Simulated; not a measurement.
# PrV3, LDA: a self-consistent calculation at fixed positions

Program: an electronic-structure code (development build), plane waves with its own PAW datasets. The cell is a known structure type with other elements put in, at an estimated volume. It was generated, and needn't be a real material.

## Input

Lengths are in Å, energies in eV and positions fractional. Keys for the starting density, mixing and convergence are left out.

```yaml
crystal:
  lattice:
    - [4.096644, 0.0, 0.0]
    - [0.0, 4.096644, 0.0]
    - [0.0, 0.0, 4.096644]
  atoms:
    - { symbol: Pr, position: [0.0, 0.0, 0.0] }
    - { symbol: V, position: [0.0, 0.5, 0.5] }
    - { symbol: V, position: [0.5, 0.0, 0.5] }
    - { symbol: V, position: [0.5, 0.5, 0.0] }
kpoints:
  mp_grid: { grid: [5, 5, 5], shift: [0.0, 0.0, 0.0] }
magnetization:
  spin_polarized: false
scf:
  occupations: { method: fermi_dirac }
  lower_state_search: "off"
hamiltonian:
  pseudopotentials: { kind: paw }
  xc: lda
basis:
  ecutwfc: 420
```

## Result

- Free energy: -15330.7715 eV per cell, -3832.6929 eV per atom (its zero depends on the PAW datasets)
- Energy extrapolated to zero smearing: -15330.4860 eV per cell
- Valence electrons: 52
- k-points at the start of the run: 10
- Spin: not polarised

Electrons near each atom are the smooth valence density's integral over a sphere (radii in Å: Pr 1.40, V 1.40). The spheres may overlap, only waves up to 11 Å⁻¹ are summed, and the values aren't ionic charges.

| Atom | Electrons |
|---|---|
| Pr 1 | 10.89 |
| V 2 | 12.19 |
| V 3 | 12.19 |
| V 4 | 12.19 |

Long-wave Fourier components of the smooth valence density, as its integral over the cell times exp(-iG·r), in electrons:

| h k l | d, Å | Re | Im |
|---|---|---|---|
| 0 0 1 | 4.097 | -1.97 | 0.00 |
| 0 1 0 | 4.097 | -1.97 | 0.00 |
| 1 0 0 | 4.097 | -1.97 | 0.00 |
| 0 1 1 | 2.897 | -2.80 | 0.00 |
| 0 1 -1 | 2.897 | -2.80 | 0.00 |
| 1 0 1 | 2.897 | -2.80 | 0.00 |
| 1 0 -1 | 2.897 | -2.80 | 0.00 |
| 1 1 0 | 2.897 | -2.80 | 0.00 |
| 1 -1 0 | 2.897 | -2.80 | 0.00 |
| 1 1 1 | 2.365 | 24.0 | 0.00 |
| 1 1 -1 | 2.365 | 24.0 | 0.00 |
| 1 -1 1 | 2.365 | 24.0 | 0.00 |
| 1 -1 -1 | 2.365 | 24.0 | 0.00 |
| 0 0 2 | 2.048 | 19.9 | 0.00 |

This state isn't known to be the ground state.
